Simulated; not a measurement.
# ZrTbCu2O7Au, a composed functional: a self-consistent calculation at fixed positions

Program: an electronic-structure code (development build), plane waves with its own PAW datasets. The cell is a crystal's, with a point defect. It was generated, and needn't be a real material.

## Input

Lengths are in Å, energies in eV and positions fractional. Keys for the starting density, mixing and convergence are left out.

```yaml
crystal:
  lattice:
    - [3.549182, 4.488437, 0.002125]
    - [3.554255, -4.492451, -0.002794]
    - [0.984749, -0.003163, -4.756186]
  atoms:
    - { symbol: Zr, position: [0.314013, 0.689946, 0.500298] }
    - { symbol: Tb, position: [0.708156, 0.291436, 0.493532] }
    - { symbol: Cu, position: [0.210123, 0.218737, 0.082769] }
    - { symbol: Cu, position: [0.781863, 0.793625, 0.921283] }
    - { symbol: O, position: [0.940766, 0.061771, 0.003421] }
    - { symbol: O, position: [0.374026, 0.374418, 0.778381] }
    - { symbol: O, position: [0.630212, 0.623677, 0.2213] }
    - { symbol: O, position: [0.345556, 0.032474, 0.260163] }
    - { symbol: O, position: [0.967219, 0.660226, 0.736246] }
    - { symbol: O, position: [0.123161, 0.410866, 0.289242] }
    - { symbol: O, position: [0.590094, 0.884376, 0.710303] }
    - { symbol: Au, position: [0.137787, 0.084137, 0.627207] }
kpoints:
  mp_grid: { grid: [4, 3, 4], shift: [0.0, 0.0, 0.0] }
magnetization:
  spin_polarized: false
scf:
  occupations: { method: fermi_dirac }
  lower_state_search: standard
hamiltonian:
  pseudopotentials: { kind: paw }
  xc: { exchange: r2scan, correlation: pbe }
basis:
  ecutwfc: 500
```

## Result

- Free energy: -44543.8316 eV per cell, -3711.9860 eV per atom (its zero depends on the PAW datasets)
- Energy extrapolated to zero smearing: -44543.6813 eV per cell
- Valence electrons: 130
- k-points at the start of the run: 26
- Spin: not polarised

Electrons near each atom are the smooth valence density's integral over a sphere (radii in Å: Zr 1.40, Tb 1.40, Cu 1.40, O 0.95, Au 1.40). The spheres may overlap, only waves up to 11 Å⁻¹ are summed, and the values aren't ionic charges.

| Atom | Electrons |
|---|---|
| Zr 1 | 10.10 |
| Tb 2 | 16.69 |
| Cu 3 | 21.74 |
| Cu 4 | 21.53 |
| O 5 | 5.89 |
| O 6 | 5.86 |
| O 7 | 5.82 |
| O 8 | 5.86 |
| O 9 | 5.80 |
| O 10 | 5.84 |
| O 11 | 5.81 |
| Au 12 | 18.27 |

Long-wave Fourier components of the smooth valence density, as its integral over the cell times exp(-iG·r), in electrons:

| h k l | d, Å | Re | Im |
|---|---|---|---|
| 0 1 0 | 5.502 | 13.6 | -12.8 |
| 1 0 0 | 5.497 | 9.42 | -7.59 |
| 0 0 1 | 4.756 | -1.14 | 9.91 |
| 1 -1 0 | 4.490 | 36.5 | -0.45 |
| 0 1 1 | 3.924 | -7.02 | 18.3 |
| 1 0 1 | 3.920 | -1.17 | 9.70 |
| 1 1 0 | 3.478 | -17.6 | -12.3 |
| 1 0 -1 | 3.342 | 19.6 | -2.41 |
| 0 1 -1 | 3.341 | 21.3 | -0.65 |
| 1 -1 -1 | 3.267 | 36.2 | -0.55 |
| 1 -1 1 | 3.263 | 41.4 | 16.1 |
| 1 1 1 | 3.126 | -46.9 | 10.1 |
| 0 2 0 | 2.751 | -24.7 | -6.09 |
| 1 -2 0 | 2.751 | 22.2 | 0.24 |

This state isn't known to be the ground state.
